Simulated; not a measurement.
# Ag4Se8Al3Bi, r2SCAN: a self-consistent calculation at fixed positions

Program: an electronic-structure code (development build), plane waves with its own PAW datasets. The cell is a crystal's, with a point defect. It was generated, and needn't be a real material.

## Input

Lengths are in Å, energies in eV and positions fractional. Keys for the starting density, mixing and convergence are left out.

```yaml
crystal:
  lattice:
    - [-2.953372, 2.90629, 5.486087]
    - [5.901264, 0.052017, -0.031857]
    - [3.057407, 8.696824, -5.416232]
  atoms:
    - { symbol: Ag, position: [0.01793, 0.00972, 0.007547] }
    - { symbol: Ag, position: [0.502935, 0.032416, 0.489264] }
    - { symbol: Ag, position: [0.142623, 0.295651, 0.620814] }
    - { symbol: Ag, position: [0.621193, 0.259207, 0.112884] }
    - { symbol: Se, position: [0.290655, 0.40202, 0.039486] }
    - { symbol: Se, position: [0.814759, 0.421127, 0.554424] }
    - { symbol: Se, position: [0.173497, 0.079324, 0.439036] }
    - { symbol: Se, position: [0.688681, 0.091522, 0.914132] }
    - { symbol: Se, position: [0.050377, 0.857225, 0.809628] }
    - { symbol: Se, position: [0.582249, 0.872758, 0.283368] }
    - { symbol: Se, position: [0.452544, 0.637688, 0.694514] }
    - { symbol: Se, position: [0.964874, 0.57281, 0.212011] }
    - { symbol: Al, position: [0.214836, 0.481275, 0.239229] }
    - { symbol: Bi, position: [0.764989, 0.494056, 0.764012] }
    - { symbol: Al, position: [0.38508, 0.759509, 0.881754] }
    - { symbol: Al, position: [0.902833, 0.783109, 0.359185] }
kpoints:
  mp_grid: { grid: [3, 4, 2], shift: [0.0, 0.5, 0.5] }
magnetization:
  spin_polarized: false
scf:
  occupations: { method: fermi_dirac }
  lower_state_search: "off"
hamiltonian:
  pseudopotentials: { kind: paw }
  xc: r2scan
basis:
  ecutwfc: 500
```

## Result

- Free energy: -88274.9657 eV per cell, -5517.1854 eV per atom (its zero depends on the PAW datasets)
- Energy extrapolated to zero smearing: -88274.9642 eV per cell
- Valence electrons: 228
- k-points at the start of the run: 12
- Spin: not polarised

Electrons near each atom are the smooth valence density's integral over a sphere (radii in Å: Ag 1.40, Se 1.40, Al 1.40, Bi 1.40). The spheres may overlap, only waves up to 11 Å⁻¹ are summed, and the values aren't ionic charges.

| Atom | Electrons |
|---|---|
| Ag 1 | 18.23 |
| Ag 2 | 18.17 |
| Ag 3 | 18.15 |
| Ag 4 | 18.14 |
| Se 5 | 15.41 |
| Se 6 | 15.30 |
| Se 7 | 15.36 |
| Se 8 | 15.53 |
| Se 9 | 15.40 |
| Se 10 | 15.18 |
| Se 11 | 15.31 |
| Se 12 | 15.47 |
| Al 13 | 2.56 |
| Bi 14 | 13.28 |
| Al 15 | 2.47 |
| Al 16 | 2.36 |

Long-wave Fourier components of the smooth valence density, as its integral over the cell times exp(-iG·r), in electrons:

| h k l | d, Å | Re | Im |
|---|---|---|---|
| 0 0 1 | 10.192 | 2.38 | 12.0 |
| 1 0 0 | 6.193 | 4.62 | 8.65 |
| 1 0 -1 | 5.452 | 7.53 | 1.73 |
| 1 -1 -1 | 5.213 | 17.3 | -17.4 |
| 0 1 0 | 5.166 | 11.2 | -25.0 |
| 1 0 1 | 5.147 | 13.8 | 21.8 |
| 0 1 1 | 5.143 | -0.19 | -12.9 |
| 0 0 2 | 5.096 | 16.3 | -20.5 |
| 1 -1 0 | 5.095 | -6.73 | -7.66 |
| 1 -1 -2 | 4.290 | 1.10 | -0.82 |
| 0 1 -1 | 4.211 | 4.43 | 10.6 |
| 0 1 2 | 4.174 | 8.49 | -0.25 |
| 1 -1 1 | 4.100 | 9.81 | 17.1 |
| 1 0 -2 | 4.067 | 5.58 | -18.5 |

This state isn't known to be the ground state.
